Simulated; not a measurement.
# CdC3, a composed functional: a self-consistent calculation at fixed positions

Program: an electronic-structure code (development build), plane waves with its own PAW datasets. The cell is a known structure type with other elements put in, then strained and with its atoms displaced. It was generated, and needn't be a real material.

## Input

Lengths are in Å, energies in eV and positions fractional. Keys for the starting density, mixing and convergence are left out.

```yaml
crystal:
  lattice:
    - [3.405188, 0.055171, 0.025554]
    - [-1.654815, 2.857825, -0.004272]
    - [0.003253, -1.910112, 4.680451]
  atoms:
    - { symbol: Cd, position: [0.001483, 0.003999, 0.999643] }
    - { symbol: C, position: [0.502064, 0.995361, 0.496279] }
    - { symbol: C, position: [0.422545, 0.8401, 0.252454] }
    - { symbol: C, position: [0.581588, 0.168633, 0.750093] }
kpoints:
  mp_grid: { grid: [6, 7, 4], shift: [0.5, 0.0, 0.0] }
magnetization:
  spin_polarized: false
scf:
  occupations: { method: fermi_dirac }
  lower_state_search: "off"
hamiltonian:
  pseudopotentials: { kind: paw }
  xc: { exchange: { slater: 0.78, b88: 0.22 }, correlation: lyp }
basis:
  ecutwfc: 420
```

## Result

- Free energy: -8822.4082 eV per cell, -2205.6021 eV per atom (its zero depends on the PAW datasets)
- Energy extrapolated to zero smearing: -8822.3880 eV per cell
- Valence electrons: 32
- k-points at the start of the run: 84
- Spin: not polarised

Electrons near each atom are the smooth valence density's integral over a sphere (radii in Å: Cd 1.40, C 1.06). The spheres may overlap, only waves up to 11 Å⁻¹ are summed, and the values aren't ionic charges.

| Atom | Electrons |
|---|---|
| Cd 1 | 19.07 |
| C 2 | 5.34 |
| C 3 | 4.55 |
| C 4 | 4.42 |

Long-wave Fourier components of the smooth valence density, as its integral over the cell times exp(-iG·r), in electrons:

| h k l | d, Å | Re | Im |
|---|---|---|---|
| 0 0 1 | 4.686 | 13.5 | -0.05 |
| 1 0 0 | 2.919 | 6.81 | -0.05 |
| 1 -1 0 | 2.825 | 6.81 | 0.24 |
| 0 1 -1 | 2.822 | 6.81 | -0.28 |
| 1 0 -1 | 2.724 | 16.7 | -0.25 |
| 1 -1 1 | 2.682 | 16.5 | 0.22 |
| 0 1 0 | 2.673 | 16.5 | -0.29 |
| 0 0 2 | 2.343 | 9.41 | 0.22 |
| 1 0 1 | 2.288 | 10.8 | 0.01 |
| 0 1 -2 | 2.224 | 10.4 | -0.35 |
| 1 -1 -1 | 2.221 | 10.4 | -0.03 |
| 1 0 -2 | 2.027 | 10.2 | -0.01 |
| 1 -1 2 | 2.025 | 10.2 | 0.15 |
| 0 1 1 | 2.019 | 10.1 | -0.39 |

This state isn't known to be the ground state.
